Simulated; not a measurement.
# Tl4Se4Br4, r2SCAN: a self-consistent calculation at fixed positions

Program: an electronic-structure code (development build), plane waves with its own PAW datasets. The cell is a known structure type with other elements put in, at an estimated volume. It was generated, and needn't be a real material.

## Input

Lengths are in Å, energies in eV and positions fractional. Keys for the starting density, mixing and convergence are left out.

```yaml
crystal:
  lattice:
    - [8.16556, 0.0, 0.0]
    - [0.0, 9.876052, 0.0]
    - [0.0, 0.0, 4.08278]
  atoms:
    - { symbol: Tl, position: [0.138, 0.135, 0.25] }
    - { symbol: Tl, position: [0.862, 0.865, 0.75] }
    - { symbol: Tl, position: [0.638, 0.365, 0.25] }
    - { symbol: Tl, position: [0.362, 0.635, 0.75] }
    - { symbol: Se, position: [0.8, 0.04, 0.25] }
    - { symbol: Se, position: [0.2, 0.96, 0.75] }
    - { symbol: Se, position: [0.3, 0.46, 0.25] }
    - { symbol: Se, position: [0.7, 0.54, 0.75] }
    - { symbol: Br, position: [0.48, 0.82, 0.25] }
    - { symbol: Br, position: [0.52, 0.18, 0.75] }
    - { symbol: Br, position: [0.98, 0.68, 0.25] }
    - { symbol: Br, position: [0.02, 0.32, 0.75] }
kpoints:
  mp_grid: { grid: [3, 2, 5], shift: [0.5, 0.5, 0.0] }
magnetization:
  spin_polarized: false
scf:
  occupations: { method: fermi_dirac }
  lower_state_search: "off"
hamiltonian:
  pseudopotentials: { kind: paw }
  xc: r2scan
basis:
  ecutwfc: 500
```

## Result

- Free energy: -78920.3641 eV per cell, -6576.6970 eV per atom (its zero depends on the PAW datasets)
- Energy extrapolated to zero smearing: -78920.3118 eV per cell
- Valence electrons: 144
- k-points at the start of the run: 6
- Spin: not polarised

Electrons near each atom are the smooth valence density's integral over a sphere (radii in Å: Tl 1.40, Se 1.40, Br 1.40). The spheres may overlap, only waves up to 11 Å⁻¹ are summed, and the values aren't ionic charges.

| Atom | Electrons |
|---|---|
| Tl 1 | 11.16 |
| Tl 2 | 11.16 |
| Tl 3 | 11.16 |
| Tl 4 | 11.16 |
| Se 5 | 14.92 |
| Se 6 | 14.92 |
| Se 7 | 14.92 |
| Se 8 | 14.92 |
| Br 9 | 6.03 |
| Br 10 | 6.03 |
| Br 11 | 6.03 |
| Br 12 | 6.03 |

Long-wave Fourier components of the smooth valence density, as its integral over the cell times exp(-iG·r), in electrons:

| h k l | d, Å | Re | Im |
|---|---|---|---|
| 1 1 0 | 6.293 | 26.3 | 0.00 |
| 1 -1 0 | 6.293 | 26.3 | 0.00 |
| 0 2 0 | 4.938 | 30.2 | 0.00 |
| 1 2 0 | 4.226 | -2.01 | 0.00 |
| 1 -2 0 | 4.226 | 2.01 | 0.00 |
| 2 0 0 | 4.083 | -30.1 | 0.00 |
| 0 1 1 | 3.773 | -22.8 | 0.00 |
| 0 1 -1 | 3.773 | 22.8 | 0.00 |
| 2 1 0 | 3.773 | -21.4 | 0.00 |
| 2 -1 0 | 3.773 | 21.4 | 0.00 |
| 1 1 1 | 3.425 | 26.9 | 0.00 |
| 1 1 -1 | 3.425 | -26.9 | 0.00 |
| 1 -1 1 | 3.425 | 26.9 | 0.00 |
| 1 -1 -1 | 3.425 | -26.9 | 0.00 |

This state isn't known to be the ground state.
